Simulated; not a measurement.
# Ir2Sn8Li2, PBE: a self-consistent calculation at fixed positions

Program: an electronic-structure code (development build), plane waves with its own PAW datasets. The cell is strained, with displaced atoms. It was generated, and needn't be a real material.

## Input

Lengths are in Å, energies in eV and positions fractional. Keys for the starting density, mixing and convergence are left out.

```yaml
crystal:
  lattice:
    - [0.047015, 6.585286, -0.160087]
    - [6.666897, 0.047015, -0.055753]
    - [3.404894, 3.453798, -5.597522]
  atoms:
    - { symbol: Ir, position: [0.256201, 0.255318, 0.499413] }
    - { symbol: Ir, position: [0.752455, 0.757057, 0.501418] }
    - { symbol: Sn, position: [0.690988, 0.523066, 0.269922] }
    - { symbol: Sn, position: [0.525168, 0.012632, 0.272856] }
    - { symbol: Sn, position: [0.018232, 0.192666, 0.273857] }
    - { symbol: Sn, position: [0.222476, 0.716928, 0.26137] }
    - { symbol: Sn, position: [0.788743, 0.292591, 0.733033] }
    - { symbol: Sn, position: [0.957034, 0.794107, 0.736181] }
    - { symbol: Sn, position: [0.478959, 0.974764, 0.731068] }
    - { symbol: Sn, position: [0.282937, 0.473362, 0.735835] }
    - { symbol: Li, position: [0.997589, 0.998968, 0.005582] }
    - { symbol: Li, position: [0.495789, 0.50301, 0.994637] }
kpoints:
  mp_grid: { grid: [3, 3, 4], shift: [0.0, 0.5, 0.0] }
magnetization:
  spin_polarized: false
scf:
  occupations: { method: fermi_dirac }
  lower_state_search: "off"
hamiltonian:
  pseudopotentials: { kind: paw }
  xc: pbe
basis:
  ecutwfc: 420
```

## Result

- Free energy: -72476.5472 eV per cell, -6039.7123 eV per atom (its zero depends on the PAW datasets)
- Energy extrapolated to zero smearing: -72476.4962 eV per cell
- Valence electrons: 152
- k-points at the start of the run: 19
- Spin: not polarised

Electrons near each atom are the smooth valence density's integral over a sphere (radii in Å: Ir 1.40, Sn 1.40, Li 1.40). The spheres may overlap, only waves up to 11 Å⁻¹ are summed, and the values aren't ionic charges.

| Atom | Electrons |
|---|---|
| Ir 1 | 16.03 |
| Ir 2 | 16.08 |
| Sn 3 | 12.35 |
| Sn 4 | 12.34 |
| Sn 5 | 12.34 |
| Sn 6 | 12.34 |
| Sn 7 | 12.31 |
| Sn 8 | 12.33 |
| Sn 9 | 12.35 |
| Sn 10 | 12.32 |
| Li 11 | 2.95 |
| Li 12 | 2.97 |

Long-wave Fourier components of the smooth valence density, as its integral over the cell times exp(-iG·r), in electrons:

| h k l | d, Å | Re | Im |
|---|---|---|---|
| 1 0 1 | 5.768 | -0.86 | 1.19 |
| 0 1 1 | 5.739 | 0.16 | -0.80 |
| 0 1 0 | 5.655 | 2.07 | 1.17 |
| 1 0 0 | 5.523 | -2.38 | 1.33 |
| 0 0 1 | 5.484 | -34.1 | 0.20 |
| 1 1 1 | 4.714 | 4.36 | -5.58 |
| 1 -1 0 | 4.651 | 8.24 | 2.73 |
| 1 1 2 | 3.661 | -17.7 | 2.54 |
| 1 -1 1 | 3.588 | -16.5 | -1.12 |
| 1 -1 -1 | 3.507 | -17.2 | -0.07 |
| 1 1 0 | 3.495 | -15.2 | 0.55 |
| 0 2 1 | 3.333 | -3.05 | -2.48 |
| 2 0 1 | 3.289 | -3.32 | -2.72 |
| 1 0 2 | 3.265 | 0.92 | -1.06 |

This state isn't known to be the ground state.
